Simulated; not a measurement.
# Ba2WNiO6Mn2F4, r2SCAN: a self-consistent calculation at fixed positions

Program: an electronic-structure code (development build), plane waves with its own PAW datasets. The cell is a stack of two films. It was generated, and needn't be a real material.

## Input

Lengths are in Å, energies in eV and positions fractional. Keys for the starting density, mixing and convergence are left out.

```yaml
crystal:
  lattice:
    - [5.456499, -0.039987, 0.028122]
    - [-0.039987, 5.441625, 0.0263]
    - [0.043789, 0.040952, 8.502889]
  atoms:
    - { symbol: Ba, position: [0.668273, 0.444526, 0.155676] }
    - { symbol: Ba, position: [0.18358, 0.936243, 0.1441] }
    - { symbol: W, position: [0.670188, 0.937457, 0.440581] }
    - { symbol: Ni, position: [0.156689, 0.431405, 0.434034] }
    - { symbol: O, position: [0.898255, 0.699149, 0.423962] }
    - { symbol: O, position: [0.931451, 0.196739, 0.427531] }
    - { symbol: O, position: [0.428649, 0.198926, 0.437604] }
    - { symbol: O, position: [0.397298, 0.711773, 0.429893] }
    - { symbol: O, position: [0.155275, 0.46542, 0.139402] }
    - { symbol: O, position: [0.691161, 0.95026, 0.153332] }
    - { symbol: Mn, position: [0.361572, 0.661367, 0.702305] }
    - { symbol: Mn, position: [0.85824, 0.146853, 0.857675] }
    - { symbol: F, position: [0.651754, 0.974154, 0.695678] }
    - { symbol: F, position: [0.56004, 0.441879, 0.869962] }
    - { symbol: F, position: [0.042952, 0.339339, 0.703718] }
    - { symbol: F, position: [0.169435, 0.837639, 0.876334] }
kpoints:
  mp_grid: { grid: [4, 4, 2], shift: [0.5, 0.5, 0.5] }
magnetization:
  spin_polarized: false
scf:
  occupations: { method: fermi_dirac, width: 0.07 }
  lower_state_search: "off"
hamiltonian:
  pseudopotentials: { kind: paw }
  xc: r2scan
basis:
  ecutwfc: 500
```

## Result

- Free energy: -42628.2243 eV per cell, -2664.2640 eV per atom (its zero depends on the PAW datasets)
- Energy extrapolated to zero smearing: -42628.0712 eV per cell
- Valence electrons: 146
- k-points at the start of the run: 16
- Spin: not polarised

Electrons near each atom are the smooth valence density's integral over a sphere (radii in Å: Ba 1.40, W 1.40, Ni 1.38, O 0.95, Mn 1.40, F 0.96). The spheres may overlap, only waves up to 11 Å⁻¹ are summed, and the values aren't ionic charges.

| Atom | Electrons |
|---|---|
| Ba 1 | 7.42 |
| Ba 2 | 7.45 |
| W 3 | 12.88 |
| Ni 4 | 17.98 |
| O 5 | 5.74 |
| O 6 | 5.72 |
| O 7 | 5.67 |
| O 8 | 5.71 |
| O 9 | 5.53 |
| O 10 | 5.57 |
| Mn 11 | 13.85 |
| Mn 12 | 14.09 |
| F 13 | 6.72 |
| F 14 | 6.69 |
| F 15 | 6.69 |
| F 16 | 6.72 |

Long-wave Fourier components of the smooth valence density, as its integral over the cell times exp(-iG·r), in electrons:

| h k l | d, Å | Re | Im |
|---|---|---|---|
| 0 0 1 | 8.502 | -21.4 | 2.53 |
| 1 0 0 | 5.456 | 3.80 | -3.38 |
| 0 1 0 | 5.441 | -3.27 | -2.34 |
| 1 0 1 | 4.614 | 1.67 | 4.98 |
| 0 1 1 | 4.603 | 6.89 | -0.21 |
| 1 0 -1 | 4.570 | 2.89 | 12.3 |
| 0 1 -1 | 4.563 | 7.85 | -5.28 |
| 0 0 2 | 4.251 | 1.35 | 23.1 |
| 1 -1 0 | 3.881 | -14.1 | 47.5 |
| 1 1 0 | 3.825 | 7.21 | 11.7 |
| 1 -1 1 | 3.531 | -9.42 | -31.9 |
| 1 -1 -1 | 3.530 | 17.0 | -19.9 |
| 1 1 1 | 3.506 | 39.3 | 16.2 |
| 1 1 -1 | 3.470 | 23.8 | -37.4 |

This state isn't known to be the ground state.
